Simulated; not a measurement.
# Si, PBE: a self-consistent calculation at fixed positions

Program: an electronic-structure code (development build), plane waves with its own PAW datasets. The system is an isolated atom, molecule or cluster in a periodic box.

## Input

Lengths are in Å, energies in eV and positions fractional. Keys for the starting density, mixing and convergence are left out.

```yaml
crystal:
  lattice:
    - [9.627738, 0.0, 0.0]
    - [0.0, 9.704353, 0.0]
    - [0.0, 0.0, 7.716816]
  atoms:
    - { symbol: Si, position: [0.880022, 0.207376, 0.121517] }
kpoints:
  mp_grid: { grid: [1, 1, 1], shift: [0.0, 0.0, 0.0] }
magnetization:
  spin_polarized: false
scf:
  occupations: { method: fermi_dirac }
  lower_state_search: "off"
hamiltonian:
  pseudopotentials: { kind: paw }
  xc: pbe
basis:
  ecutwfc: 420
```

## Result

- Free energy: -630.7641 eV per cell, -630.7641 eV per atom (its zero depends on the PAW datasets)
- Energy extrapolated to zero smearing: -630.5732 eV per cell
- Valence electrons: 4
- k-points at the start of the run: 1
- Spin: not polarised

Electrons near each atom are the smooth valence density's integral over a sphere (radii in Å: Si 1.40). The spheres may overlap, only waves up to 11 Å⁻¹ are summed, and the values aren't ionic charges.

| Atom | Electrons |
|---|---|
| Si 1 | 2.54 |

Long-wave Fourier components of the smooth valence density, as its integral over the cell times exp(-iG·r), in electrons:

| h k l | d, Å | Re | Im |
|---|---|---|---|
| 0 1 0 | 9.704 | 0.92 | -3.34 |
| 1 0 0 | 9.628 | 2.52 | 2.37 |
| 0 0 1 | 7.717 | 2.32 | -2.22 |
| 1 1 0 | 6.835 | 2.56 | -1.57 |
| 1 -1 0 | 6.835 | -1.40 | 2.65 |
| 0 1 1 | 6.040 | -1.33 | -2.46 |
| 0 1 -1 | 6.040 | 2.40 | -1.43 |
| 1 0 1 | 6.021 | 2.79 | -0.03 |
| 1 0 -1 | 6.021 | 0.15 | 2.78 |
| 1 1 1 | 5.117 | 0.62 | -2.35 |
| 1 1 -1 | 5.117 | 2.37 | 0.52 |
| 1 -1 1 | 5.117 | 0.67 | 2.34 |
| 1 -1 -1 | 5.117 | -2.31 | 0.77 |
| 0 2 0 | 4.852 | -1.97 | -1.17 |

This state isn't known to be the ground state.
